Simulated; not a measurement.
# CuO2Ca2Br2, a composed functional: a self-consistent calculation at fixed positions

Program: an electronic-structure code (development build), plane waves with its own PAW datasets. The cell is disordered. It was generated, and needn't be a real material.

## Input

Lengths are in Å, energies in eV and positions fractional. Keys for the starting density, mixing and convergence are left out.

```yaml
crystal:
  lattice:
    - [5.495112, -0.404916, 0.463368]
    - [-0.150562, 5.788144, -1.03982]
    - [-0.405617, 0.431684, 4.564692]
  atoms:
    - { symbol: Cu, position: [0.32016, 0.180588, 0.091842] }
    - { symbol: O, position: [0.220925, 0.038151, 0.599235] }
    - { symbol: O, position: [0.415286, 0.594295, 0.27818] }
    - { symbol: Ca, position: [0.083914, 0.493804, 0.683649] }
    - { symbol: Ca, position: [0.619968, 0.816479, 0.791382] }
    - { symbol: Br, position: [0.562937, 0.300443, 0.607256] }
    - { symbol: Br, position: [0.87884, 0.064255, 0.319538] }
kpoints:
  mp_grid: { grid: [4, 3, 4], shift: [0.5, 0.0, 0.0] }
magnetization:
  spin_polarized: false
scf:
  occupations: { method: fermi_dirac }
  lower_state_search: "off"
hamiltonian:
  pseudopotentials: { kind: paw }
  xc: { exchange: { rpw86: 0.45, pbe: 0.55 }, correlation: lyp }
basis:
  ecutwfc: 420
```

## Result

- Free energy: -17029.1341 eV per cell, -2432.7334 eV per atom (its zero depends on the PAW datasets)
- Energy extrapolated to zero smearing: -17029.0722 eV per cell
- Valence electrons: 65
- k-points at the start of the run: 24
- Spin: not polarised

Electrons near each atom are the smooth valence density's integral over a sphere (radii in Å: Cu 1.40, O 0.95, Ca 1.40, Br 1.40). The spheres may overlap, only waves up to 11 Å⁻¹ are summed, and the values aren't ionic charges.

| Atom | Electrons |
|---|---|
| Cu 1 | 18.12 |
| O 2 | 5.46 |
| O 3 | 5.43 |
| Ca 4 | 8.35 |
| Ca 5 | 8.39 |
| Br 6 | 6.22 |
| Br 7 | 6.17 |

Long-wave Fourier components of the smooth valence density, as its integral over the cell times exp(-iG·r), in electrons:

| h k l | d, Å | Re | Im |
|---|---|---|---|
| 0 1 0 | 5.826 | 6.74 | -14.3 |
| 1 0 0 | 5.493 | -11.4 | -16.9 |
| 0 0 1 | 4.587 | 1.84 | 0.99 |
| 1 -1 0 | 4.245 | 12.8 | -2.42 |
| 1 1 0 | 3.788 | -16.3 | -0.45 |
| 0 1 -1 | 3.758 | 14.0 | -2.31 |
| 1 0 -1 | 3.557 | -0.24 | -11.5 |
| 1 0 1 | 3.486 | -14.6 | -2.78 |
| 0 1 1 | 3.467 | -3.41 | -10.3 |
| 1 -1 1 | 3.186 | 5.28 | -15.6 |
| 1 -1 -1 | 3.049 | 11.5 | 4.13 |
| 1 1 -1 | 3.023 | -16.5 | 7.49 |
| 0 2 0 | 2.913 | -2.13 | -12.8 |
| 1 1 1 | 2.828 | -12.4 | -6.57 |

This state isn't known to be the ground state.
